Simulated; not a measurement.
# Tl2Mg2O2, HSE06: a self-consistent calculation at fixed positions

Program: an electronic-structure code (development build), plane waves with its own PAW datasets. The cell is a known structure type with other elements put in, then strained and with its atoms displaced. It was generated, and needn't be a real material.

## Input

Lengths are in Å, energies in eV and positions fractional. Keys for the starting density, mixing and convergence are left out.

```yaml
crystal:
  lattice:
    - [-0.006018, 3.259611, -0.032573]
    - [5.751753, -1.6405, 0.020376]
    - [1.591096, 0.05125, -5.459369]
  atoms:
    - { symbol: Tl, position: [0.317011, 0.689321, 0.839278] }
    - { symbol: Tl, position: [0.601349, 0.271783, 0.167724] }
    - { symbol: Mg, position: [0.088868, 0.265923, 0.629577] }
    - { symbol: Mg, position: [0.891514, 0.777282, 0.317221] }
    - { symbol: O, position: [0.703366, 0.506691, 0.742826] }
    - { symbol: O, position: [0.262672, 0.510572, 0.229875] }
kpoints:
  mp_grid: { grid: [4, 2, 2], shift: [0, 0, 0] }
magnetization:
  spin_polarized: false
scf:
  occupations: { method: fermi_dirac }
hamiltonian:
  pseudopotentials: { kind: paw }
  xc: hse06
basis:
  ecutwfc: 420
```

## Result

The hybrid ran on the mesh above. Its free energy and density were then corrected to a 6×3×4 mesh, by adding the change that a PBE run showed between the two meshes.

- Free energy: -27874.6372 eV per cell, -4645.7729 eV per atom (its zero depends on the PAW datasets)
- Valence electrons: 58
- k-points at the start of the run: 12
- Spin: not polarised

Electrons near each atom are the smooth valence density's integral over a sphere (radii in Å: Tl 1.40, Mg 1.40, O 0.95). The spheres may overlap, only waves up to 11 Å⁻¹ are summed, and the values aren't ionic charges.

| Atom | Electrons |
|---|---|
| Tl 1 | 11.66 |
| Tl 2 | 11.50 |
| Mg 3 | 8.84 |
| Mg 4 | 8.77 |
| O 5 | 5.76 |
| O 6 | 5.73 |

Long-wave Fourier components of the smooth valence density, as its integral over the cell times exp(-iG·r), in electrons:

| h k l | d, Å | Re | Im |
|---|---|---|---|
| 0 1 0 | 5.520 | -15.6 | -0.15 |
| 0 0 1 | 5.460 | 1.71 | -1.79 |
| 0 1 1 | 4.572 | -5.39 | -1.42 |
| 0 1 -1 | 3.432 | -1.49 | 5.46 |
| 1 -1 0 | 3.134 | 1.52 | 0.81 |
| 1 0 0 | 3.118 | 1.13 | -1.80 |
| 1 0 1 | 2.829 | -3.63 | -0.55 |
| 0 2 1 | 2.798 | 7.85 | -0.98 |
| 1 -1 -1 | 2.791 | 0.76 | 0.30 |
| 0 1 2 | 2.774 | -13.3 | -2.28 |
| 0 2 0 | 2.760 | -15.2 | 0.04 |
| 0 0 2 | 2.730 | -19.1 | -2.86 |
| 1 -1 1 | 2.650 | -16.3 | -4.12 |
| 1 0 -1 | 2.600 | -15.5 | -1.67 |

This state isn't known to be the ground state.
